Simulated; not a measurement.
# Pt2CdSr2Li2S2H2, r2SCAN: a self-consistent calculation at fixed positions

Program: an electronic-structure code (development build), plane waves with its own PAW datasets. The cell is a stack of two films. It was generated, and needn't be a real material.

## Input

Lengths are in Å, energies in eV and positions fractional. Keys for the starting density, mixing and convergence are left out.

```yaml
crystal:
  lattice:
    - [4.249758, -0.008532, -0.069239]
    - [-1.128703, -5.726028, 0.064201]
    - [-0.153672, -0.073995, 9.656442]
  atoms:
    - { symbol: Pt, position: [0.955084, 0.764946, 0.315268] }
    - { symbol: Pt, position: [0.796516, 0.467317, 0.081324] }
    - { symbol: Cd, position: [0.522724, 0.902363, 0.46754] }
    - { symbol: Sr, position: [0.518861, 0.907191, 0.099858] }
    - { symbol: Sr, position: [0.247332, 0.319722, 0.304443] }
    - { symbol: Li, position: [0.127287, 0.712148, 0.90559] }
    - { symbol: Li, position: [0.146729, 0.199759, 0.888833] }
    - { symbol: S, position: [0.090802, 0.463313, 0.680648] }
    - { symbol: S, position: [0.647438, 0.950195, 0.894653] }
    - { symbol: H, position: [0.603234, 0.949754, 0.750911] }
    - { symbol: H, position: [0.735351, 0.447463, 0.678989] }
kpoints:
  mp_grid: { grid: [4, 3, 2], shift: [0.0, 0.0, 0.0] }
magnetization:
  spin_polarized: false
scf:
  occupations: { method: fermi_dirac }
  lower_state_search: "off"
hamiltonian:
  pseudopotentials: { kind: paw }
  xc: r2scan
total_charge: 2
basis:
  ecutwfc: 500
```

## Result

- Free energy: -42721.9652 eV per cell, -3883.8150 eV per atom (its zero depends on the PAW datasets)
- Energy extrapolated to zero smearing: -42721.9297 eV per cell
- Valence electrons: 94
- k-points at the start of the run: 14
- Spin: not polarised

Electrons near each atom are the smooth valence density's integral over a sphere (radii in Å: Pt 1.40, Cd 1.40, Sr 1.40, Li 1.40, S 1.32, H 0.66). The spheres may overlap, only waves up to 11 Å⁻¹ are summed, and the values aren't ionic charges.

| Atom | Electrons |
|---|---|
| Pt 1 | 16.87 |
| Pt 2 | 16.83 |
| Cd 3 | 18.58 |
| Sr 4 | 8.52 |
| Sr 5 | 7.96 |
| Li 6 | 2.81 |
| Li 7 | 2.60 |
| S 8 | 5.19 |
| S 9 | 5.84 |
| H 10 | 0.69 |
| H 11 | 0.61 |

Long-wave Fourier components of the smooth valence density, as its integral over the cell times exp(-iG·r), in electrons:

| h k l | d, Å | Re | Im |
|---|---|---|---|
| 0 0 1 | 9.652 | -0.28 | -28.1 |
| 0 1 0 | 5.728 | 3.67 | 20.3 |
| 0 1 1 | 4.960 | -4.78 | -9.80 |
| 0 1 -1 | 4.892 | -26.1 | -12.1 |
| 0 0 2 | 4.826 | 7.88 | 7.16 |
| 1 0 0 | 4.170 | -1.43 | 12.7 |
| 1 0 -1 | 3.868 | 1.57 | 14.9 |
| 1 0 1 | 3.789 | 13.0 | 5.88 |
| 1 -1 0 | 3.727 | -15.9 | -1.10 |
| 0 1 2 | 3.720 | -0.57 | 21.3 |
| 0 1 -2 | 3.662 | 20.6 | -13.1 |
| 1 -1 -1 | 3.519 | 12.0 | -6.90 |
| 1 -1 1 | 3.436 | -14.5 | -15.3 |
| 0 0 3 | 3.217 | 3.39 | -13.2 |

This state isn't known to be the ground state.
